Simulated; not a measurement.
# Cl4Br2, PBE: a self-consistent calculation at fixed positions

Program: an electronic-structure code (development build), plane waves with its own PAW datasets. The cell is a crystal's, with a point defect. It was generated, and needn't be a real material.

## Input

Lengths are in Å, energies in eV and positions fractional. Keys for the starting density, mixing and convergence are left out.

```yaml
crystal:
  lattice:
    - [-0.004592, -0.011418, 6.180882]
    - [3.901067, -3.887013, 3.094693]
    - [3.859028, 3.840382, -3.100415]
  atoms:
    - { symbol: Cl, position: [0.655735, 0.487856, 0.815978] }
    - { symbol: Br, position: [0.172873, 0.176482, 0.512434] }
    - { symbol: Cl, position: [0.335858, 0.495209, 0.176709] }
    - { symbol: Cl, position: [0.851404, 0.799403, 0.490106] }
    - { symbol: Cl, position: [0.2365, 0.011567, 0.989631] }
    - { symbol: Br, position: [0.747963, 0.989132, 0.998243] }
kpoints:
  mp_grid: { grid: [4, 3, 4], shift: [0.5, 0.5, 0.0] }
magnetization:
  spin_polarized: true
scf:
  occupations: { method: fermi_dirac }
hamiltonian:
  pseudopotentials: { kind: paw }
  xc: pbe
total_charge: 1
basis:
  ecutwfc: 420
```

## Result

- Free energy: -9879.9390 eV per cell, -1646.6565 eV per atom (its zero depends on the PAW datasets)
- Energy extrapolated to zero smearing: -9879.7576 eV per cell
- Valence electrons: 41
- k-points at the start of the run: 24
- Spin: collinear
- Total spin moment of the cell: about 5.3 μB

Electrons near each atom are the smooth valence density's integral over a sphere (radii in Å: Cl 1.28, Br 1.40). The spheres may overlap, only waves up to 11 Å⁻¹ are summed, and the values aren't ionic charges. The spin moments are the program's own, from other spheres that don't overlap.

| Atom | Electrons | Spin moment, μB |
|---|---|---|
| Cl 1 | 5.76 | 0.93 |
| Br 2 | 5.54 | 0.92 |
| Cl 3 | 5.76 | 0.91 |
| Cl 4 | 5.77 | 0.88 |
| Cl 5 | 5.77 | 0.74 |
| Br 6 | 5.51 | 0.64 |

Long-wave Fourier components of the smooth valence density, as its integral over the cell times exp(-iG·r), in electrons:

| h k l | d, Å | Re | Im |
|---|---|---|---|
| 0 1 0 | 5.505 | 3.50 | 0.06 |
| 0 0 1 | 5.439 | 4.64 | 0.58 |
| 1 0 -1 | 4.838 | -0.19 | -0.47 |
| 1 1 -1 | 4.833 | -0.77 | -1.18 |
| 1 1 0 | 4.831 | -0.36 | 0.36 |
| 1 0 0 | 4.815 | 0.09 | -0.61 |
| 0 1 1 | 3.880 | 2.13 | -0.75 |
| 0 1 -1 | 3.858 | 0.62 | -1.36 |
| 2 1 -1 | 3.090 | 6.94 | -0.21 |
| 1 2 0 | 3.035 | -10.5 | -1.86 |
| 1 -1 -1 | 3.034 | -9.20 | 0.54 |
| 1 2 -1 | 3.030 | 8.62 | 0.32 |
| 1 -1 0 | 3.023 | 10.1 | -1.79 |
| 1 0 -2 | 3.016 | 10.5 | -0.54 |

This state isn't known to be the ground state.
